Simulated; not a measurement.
# IrPt3, a composed functional: a self-consistent calculation at fixed positions

Program: an electronic-structure code (development build), plane waves with its own PAW datasets. The cell is a known structure type with other elements put in, at an estimated volume. It was generated, and needn't be a real material.

## Input

Lengths are in Å, energies in eV and positions fractional. Keys for the starting density, mixing and convergence are left out.

```yaml
crystal:
  lattice:
    - [3.759707, 0.0, 0.0]
    - [0.0, 3.759707, 0.0]
    - [0.0, 0.0, 3.759707]
  atoms:
    - { symbol: Ir, position: [0.0, 0.0, 0.0] }
    - { symbol: Pt, position: [0.0, 0.5, 0.5] }
    - { symbol: Pt, position: [0.5, 0.0, 0.5] }
    - { symbol: Pt, position: [0.5, 0.5, 0.0] }
kpoints:
  mp_grid: { grid: [5, 5, 5], shift: [0.5, 0.5, 0.5] }
magnetization:
  spin_polarized: false
scf:
  occupations: { method: fermi_dirac, width: 0.1293 }
  lower_state_search: "off"
hamiltonian:
  pseudopotentials: { kind: paw }
  xc: { exchange: { b88: 0.45, rpw86: 0.55 }, correlation: pbesol }
basis:
  ecutwfc: 420
```

## Result

- Free energy: -49807.1599 eV per cell, -12451.7900 eV per atom (its zero depends on the PAW datasets)
- Energy extrapolated to zero smearing: -49807.0073 eV per cell
- Valence electrons: 71
- k-points at the start of the run: 10
- Spin: not polarised

Electrons near each atom are the smooth valence density's integral over a sphere (radii in Å: Ir 1.40, Pt 1.40). The spheres may overlap, only waves up to 11 Å⁻¹ are summed, and the values aren't ionic charges.

| Atom | Electrons |
|---|---|
| Ir 1 | 16.41 |
| Pt 2 | 17.53 |
| Pt 3 | 17.53 |
| Pt 4 | 17.53 |

Long-wave Fourier components of the smooth valence density, as its integral over the cell times exp(-iG·r), in electrons:

| h k l | d, Å | Re | Im |
|---|---|---|---|
| 0 0 1 | 3.760 | -0.94 | 0.00 |
| 0 1 0 | 3.760 | -0.94 | 0.00 |
| 1 0 0 | 3.760 | -0.94 | 0.00 |
| 0 1 1 | 2.659 | -0.85 | 0.00 |
| 0 1 -1 | 2.659 | -0.85 | 0.00 |
| 1 0 1 | 2.659 | -0.85 | 0.00 |
| 1 0 -1 | 2.659 | -0.85 | 0.00 |
| 1 1 0 | 2.659 | -0.85 | 0.00 |
| 1 -1 0 | 2.659 | -0.85 | 0.00 |
| 1 1 1 | 2.171 | 28.4 | 0.00 |
| 1 1 -1 | 2.171 | 28.4 | 0.00 |
| 1 -1 1 | 2.171 | 28.4 | 0.00 |
| 1 -1 -1 | 2.171 | 28.4 | 0.00 |
| 0 0 2 | 1.880 | 22.1 | 0.00 |

This state isn't known to be the ground state.
